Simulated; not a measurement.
# Ge3Yb3Ag3, r2SCAN: a self-consistent calculation at fixed positions

Program: an electronic-structure code (development build), plane waves with its own PAW datasets. The cell is disordered. It was generated, and needn't be a real material.

## Input

Lengths are in Å, energies in eV and positions fractional. Keys for the starting density, mixing and convergence are left out.

```yaml
crystal:
  lattice:
    - [5.141793, -0.314796, 0.652387]
    - [0.776189, 6.051176, 1.201494]
    - [-1.299504, -0.382002, 5.544605]
  atoms:
    - { symbol: Ge, position: [0.232075, 0.421792, 0.704161] }
    - { symbol: Yb, position: [0.394445, 0.378403, 0.263552] }
    - { symbol: Yb, position: [0.920559, 0.697644, 0.361457] }
    - { symbol: Yb, position: [0.651432, 0.631173, 0.857895] }
    - { symbol: Ge, position: [0.480438, 0.959436, 0.500534] }
    - { symbol: Ge, position: [0.820875, 0.307352, 0.595857] }
    - { symbol: Ag, position: [0.025329, 0.938631, 0.765667] }
    - { symbol: Ag, position: [0.918049, 0.215286, 0.079311] }
    - { symbol: Ag, position: [0.474692, 0.078008, 0.911652] }
kpoints:
  mp_grid: { grid: [4, 3, 3], shift: [0.5, 0.0, 0.5] }
magnetization:
  spin_polarized: false
scf:
  occupations: { method: fermi_dirac }
  lower_state_search: standard
hamiltonian:
  pseudopotentials: { kind: paw }
  xc: r2scan
basis:
  ecutwfc: 500
```

## Result

- Free energy: -77137.2075 eV per cell, -8570.8008 eV per atom (its zero depends on the PAW datasets)
- Energy extrapolated to zero smearing: -77137.0679 eV per cell
- Valence electrons: 171
- k-points at the start of the run: 18
- Spin: not polarised

Electrons near each atom are the smooth valence density's integral over a sphere (radii in Å: Ge 1.40, Yb 1.40, Ag 1.40). The spheres may overlap, only waves up to 11 Å⁻¹ are summed, and the values aren't ionic charges.

| Atom | Electrons |
|---|---|
| Ge 1 | 13.24 |
| Yb 2 | 22.24 |
| Yb 3 | 22.16 |
| Yb 4 | 22.26 |
| Ge 5 | 12.98 |
| Ge 6 | 13.23 |
| Ag 7 | 18.24 |
| Ag 8 | 18.22 |
| Ag 9 | 18.33 |

Long-wave Fourier components of the smooth valence density, as its integral over the cell times exp(-iG·r), in electrons:

| h k l | d, Å | Re | Im |
|---|---|---|---|
| 0 1 0 | 6.160 | -5.87 | -11.7 |
| 0 0 1 | 5.649 | 2.24 | 15.8 |
| 1 0 0 | 5.141 | -1.41 | 14.3 |
| 0 1 1 | 4.397 | -0.51 | 3.16 |
| 1 1 0 | 4.155 | -13.9 | 7.22 |
| 1 0 -1 | 4.026 | -4.58 | 7.05 |
| 0 1 -1 | 3.963 | 16.0 | -28.3 |
| 1 -1 0 | 3.768 | 18.7 | -12.4 |
| 1 0 1 | 3.612 | -13.2 | 3.22 |
| 1 1 -1 | 3.376 | -15.8 | -22.3 |
| 1 -1 -1 | 3.365 | 18.8 | 9.19 |
| 1 1 1 | 3.319 | 34.9 | -11.9 |
| 0 2 0 | 3.080 | -2.30 | 2.36 |
| 1 -1 1 | 2.946 | 7.37 | 7.66 |

This state isn't known to be the ground state.
